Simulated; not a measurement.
# Zr4P8, PBE: a self-consistent calculation at fixed positions

Program: an electronic-structure code (development build), plane waves with its own PAW datasets. The cell matches entry 8104001 of the Crystallography Open Database, at 0.990 times its volume per atom.

## Input

Lengths are in Å, energies in eV and positions fractional. Keys for the starting density, mixing and convergence are left out.

```yaml
crystal:
  lattice:
    - [6.483755, 0.0, 0.0]
    - [0.0, 3.505414, 0.0]
    - [0.0, 0.0, 8.728401]
  atoms:
    - { symbol: Zr, position: [0.28038, 0.25, 0.16277] }
    - { symbol: Zr, position: [0.21962, 0.75, 0.66277] }
    - { symbol: Zr, position: [0.78038, 0.25, 0.33723] }
    - { symbol: Zr, position: [0.71962, 0.75, 0.83723] }
    - { symbol: P, position: [0.9049, 0.25, 0.6446] }
    - { symbol: P, position: [0.5951, 0.75, 0.1446] }
    - { symbol: P, position: [0.4049, 0.25, 0.8554] }
    - { symbol: P, position: [0.0951, 0.75, 0.3554] }
    - { symbol: P, position: [0.8908, 0.25, 0.0396] }
    - { symbol: P, position: [0.6092, 0.75, 0.5396] }
    - { symbol: P, position: [0.3908, 0.25, 0.4604] }
    - { symbol: P, position: [0.1092, 0.75, 0.9604] }
kpoints:
  mp_grid: { grid: [3, 5, 2], shift: [0.0, 0.5, 0.0] }
magnetization:
  spin_polarized: false
scf:
  occupations: { method: fermi_dirac }
  lower_state_search: "off"
hamiltonian:
  pseudopotentials: { kind: paw }
  xc: pbe
basis:
  ecutwfc: 420
```

## Result

- Free energy: -22792.8604 eV per cell, -1899.4050 eV per atom (its zero depends on the PAW datasets)
- Energy extrapolated to zero smearing: -22792.8314 eV per cell
- Valence electrons: 88
- k-points at the start of the run: 12
- Spin: not polarised

Electrons near each atom are the smooth valence density's integral over a sphere (radii in Å: Zr 1.40, P 1.39). The spheres may overlap, only waves up to 11 Å⁻¹ are summed, and the values aren't ionic charges.

| Atom | Electrons |
|---|---|
| Zr 1 | 10.18 |
| Zr 2 | 10.18 |
| Zr 3 | 10.18 |
| Zr 4 | 10.18 |
| P 5 | 4.66 |
| P 6 | 4.66 |
| P 7 | 4.66 |
| P 8 | 4.66 |
| P 9 | 4.79 |
| P 10 | 4.79 |
| P 11 | 4.79 |
| P 12 | 4.79 |

Long-wave Fourier components of the smooth valence density, as its integral over the cell times exp(-iG·r), in electrons:

| h k l | d, Å | Re | Im |
|---|---|---|---|
| 1 0 1 | 5.205 | -0.38 | 0.00 |
| 1 0 -1 | 5.205 | -0.38 | 0.00 |
| 0 0 2 | 4.364 | -7.55 | 0.00 |
| 1 0 2 | 3.620 | -16.7 | 0.00 |
| 1 0 -2 | 3.620 | 16.7 | 0.00 |
| 0 1 1 | 3.253 | -17.4 | 0.00 |
| 0 1 -1 | 3.253 | 17.4 | 0.00 |
| 2 0 0 | 3.242 | -19.2 | 0.00 |
| 2 0 1 | 3.039 | 3.87 | 0.00 |
| 2 0 -1 | 3.039 | -3.87 | 0.00 |
| 1 1 1 | 2.908 | -9.86 | 0.00 |
| 1 1 -1 | 2.908 | -9.86 | 0.00 |
| 1 -1 1 | 2.908 | 9.86 | 0.00 |
| 1 -1 -1 | 2.908 | 9.86 | 0.00 |

This state isn't known to be the ground state.
